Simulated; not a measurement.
# Na2F2, a composed functional: a self-consistent calculation at fixed positions

Program: an electronic-structure code (development build), plane waves with its own PAW datasets. The cell is a known structure type with other elements put in, at an estimated volume, with no exact symmetry. It was generated, and needn't be a real material.

## Input

Lengths are in Å, energies in eV and positions fractional. Keys for the starting density, mixing and convergence are left out.

```yaml
crystal:
  lattice:
    - [-2.33939234, -0.03506065, 2.30182857]
    - [2.29312009, 0.00286652, 2.25555632]
    - [0.03792815, 4.66137962, -0.03219413]
  atoms:
    - { symbol: Na, position: [0.993245, 0.987834, 0.991619] }
    - { symbol: Na, position: [0.493036, 0.513212, 0.507928] }
    - { symbol: F, position: [0.011358, 0.993576, 0.51001] }
    - { symbol: F, position: [0.50574, 0.500973, 0.006447] }
kpoints:
  mp_grid: { grid: [6, 6, 4], shift: [0.0, 0.5, 0.5] }
magnetization:
  spin_polarized: false
scf:
  occupations: { method: cold, width: 0.2977 }
  lower_state_search: "off"
hamiltonian:
  pseudopotentials: { kind: paw }
  xc: { exchange: r2scan, correlation: pbe }
basis:
  ecutwfc: 500
```

## Result

- Free energy: -4602.7233 eV per cell, -1150.6808 eV per atom (its zero depends on the PAW datasets)
- Energy extrapolated to zero smearing: -4602.7233 eV per cell
- Valence electrons: 32
- k-points at the start of the run: 72
- Spin: not polarised

Electrons near each atom are the smooth valence density's integral over a sphere (radii in Å: Na 1.40, F 0.96). The spheres may overlap, only waves up to 11 Å⁻¹ are summed, and the values aren't ionic charges.

| Atom | Electrons |
|---|---|
| Na 1 | 8.46 |
| Na 2 | 8.45 |
| F 3 | 6.77 |
| F 4 | 6.77 |

Long-wave Fourier components of the smooth valence density, as its integral over the cell times exp(-iG·r), in electrons:

| h k l | d, Å | Re | Im |
|---|---|---|---|
| 0 0 1 | 4.661 | 0.01 | 0.93 |
| 1 0 0 | 3.281 | -0.01 | -0.22 |
| 0 1 0 | 3.216 | 0.00 | 1.37 |
| 1 0 -1 | 2.710 | 2.23 | 0.56 |
| 1 0 1 | 2.656 | 2.32 | 1.66 |
| 0 1 1 | 2.649 | 2.19 | 0.34 |
| 0 1 -1 | 2.645 | 2.32 | -0.78 |
| 0 0 2 | 2.330 | 21.1 | -0.94 |
| 1 -1 0 | 2.316 | 21.1 | -0.12 |
| 1 1 0 | 2.278 | 20.9 | 0.12 |
| 1 -1 -1 | 2.087 | 0.07 | -1.20 |
| 1 -1 1 | 2.061 | 0.07 | 0.12 |
| 1 1 -1 | 2.058 | -0.01 | 0.16 |
| 1 1 1 | 2.036 | -0.05 | 1.46 |

This state isn't known to be the ground state.
